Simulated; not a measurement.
# Os4F24K4, r2SCAN: a self-consistent calculation at fixed positions

Program: an electronic-structure code (development build), plane waves with its own PAW datasets. The cell is a slab in vacuum. It was generated, and needn't be a real material.

## Input

Lengths are in Å, energies in eV and positions fractional. Keys for the starting density, mixing and convergence are left out.

```yaml
crystal:
  lattice:
    - [5.113385, 0.0, 0.0]
    - [-0.562085, -4.973175, 0.0]
    - [0.0, 0.0, 32.661097]
  atoms:
    - { symbol: Os, position: [0.915618, 0.924968, 0.090187] }
    - { symbol: Os, position: [0.791329, 0.816484, 0.239196] }
    - { symbol: Os, position: [0.675164, 0.666255, 0.397038] }
    - { symbol: Os, position: [0.532728, 0.504675, 0.545758] }
    - { symbol: F, position: [0.66944, 0.617795, 0.106507] }
    - { symbol: F, position: [0.534564, 0.470494, 0.257684] }
    - { symbol: F, position: [0.459011, 0.339936, 0.415092] }
    - { symbol: F, position: [0.265297, 0.205814, 0.566128] }
    - { symbol: F, position: [0.639513, 0.003078, 0.059877] }
    - { symbol: F, position: [0.523532, 0.918825, 0.211442] }
    - { symbol: F, position: [0.411815, 0.805872, 0.363245] }
    - { symbol: F, position: [0.254544, 0.643493, 0.511907] }
    - { symbol: F, position: [0.063534, 0.764411, 0.044693] }
    - { symbol: F, position: [0.92457, 0.624728, 0.200188] }
    - { symbol: F, position: [0.781505, 0.431649, 0.348207] }
    - { symbol: F, position: [0.677096, 0.369084, 0.503312] }
    - { symbol: F, position: [0.144398, 0.235856, 0.076243] }
    - { symbol: F, position: [0.024748, 0.099427, 0.227671] }
    - { symbol: F, position: [0.864448, 0.916291, 0.380685] }
    - { symbol: F, position: [0.742024, 0.796422, 0.531717] }
    - { symbol: F, position: [0.217325, 0.750168, 0.118444] }
    - { symbol: F, position: [0.035236, 0.651871, 0.275549] }
    - { symbol: F, position: [0.90087, 0.509806, 0.427785] }
    - { symbol: F, position: [0.783979, 0.351397, 0.573234] }
    - { symbol: F, position: [0.805392, 0.083465, 0.137192] }
    - { symbol: F, position: [0.636563, 0.978949, 0.283285] }
    - { symbol: F, position: [0.499684, 0.860351, 0.439662] }
    - { symbol: F, position: [0.387012, 0.701885, 0.590943] }
    - { symbol: K, position: [0.501976, 0.475167, 0.012114] }
    - { symbol: K, position: [0.324085, 0.339972, 0.164344] }
    - { symbol: K, position: [0.208658, 0.185311, 0.314198] }
    - { symbol: K, position: [0.060577, 0.124979, 0.468954] }
kpoints:
  mp_grid: { grid: [4, 4, 1], shift: [0.0, 0.0, 0.0] }
magnetization:
  spin_polarized: false
scf:
  occupations: { method: fermi_dirac, width: 0.0377 }
  lower_state_search: "off"
hamiltonian:
  pseudopotentials: { kind: paw }
  xc: r2scan
basis:
  ecutwfc: 500
```

## Result

- Free energy: -71187.4683 eV per cell, -2224.6084 eV per atom (its zero depends on the PAW datasets)
- Energy extrapolated to zero smearing: -71187.2784 eV per cell
- Valence electrons: 268
- k-points at the start of the run: 10
- Spin: not polarised

Electrons near each atom are the smooth valence density's integral over a sphere (radii in Å: Os 1.40, F 0.96, K 1.40). The spheres may overlap, only waves up to 11 Å⁻¹ are summed, and the values aren't ionic charges.

| Atom | Electrons |
|---|---|
| Os 1 | 15.78 |
| Os 2 | 16.18 |
| Os 3 | 16.58 |
| Os 4 | 16.06 |
| F 5 | 6.72 |
| F 6 | 6.66 |
| F 7 | 6.72 |
| F 8 | 6.64 |
| F 9 | 6.82 |
| F 10 | 6.82 |
| F 11 | 6.74 |
| F 12 | 6.70 |
| F 13 | 6.78 |
| F 14 | 6.81 |
| F 15 | 6.67 |
| F 16 | 6.85 |
| F 17 | 6.75 |
| F 18 | 6.81 |
| F 19 | 7.03 |
| F 20 | 6.80 |
| F 21 | 6.68 |
| F 22 | 6.70 |
| F 23 | 6.84 |
| F 24 | 6.75 |
| F 25 | 6.77 |
| F 26 | 6.75 |
| F 27 | 6.70 |
| F 28 | 6.66 |
| K 29 | 7.76 |
| K 30 | 7.79 |
| K 31 | 7.79 |
| K 32 | 7.80 |

Long-wave Fourier components of the smooth valence density, as its integral over the cell times exp(-iG·r), in electrons:

| h k l | d, Å | Re | Im |
|---|---|---|---|
| 0 0 1 | 32.661 | -47.7 | -124 |
| 0 0 2 | 16.331 | 34.4 | -32.1 |
| 0 0 3 | 10.887 | -27.1 | -11.4 |
| 0 0 4 | 8.165 | 4.43 | -39.5 |
| 0 0 5 | 6.532 | 4.38 | -6.44 |
| 0 0 6 | 5.444 | -55.9 | -37.0 |
| 1 0 0 | 5.081 | -13.0 | 38.0 |
| 1 0 1 | 5.021 | 57.1 | -21.5 |
| 1 0 -1 | 5.021 | 2.73 | 1.16 |
| 0 1 0 | 4.973 | -8.89 | 33.9 |
| 0 1 1 | 4.917 | 56.0 | -15.5 |
| 0 1 -1 | 4.917 | 7.51 | 17.1 |
| 1 0 2 | 4.852 | -25.9 | -13.8 |
| 1 0 -2 | 4.852 | -7.84 | 5.82 |

This state isn't known to be the ground state.
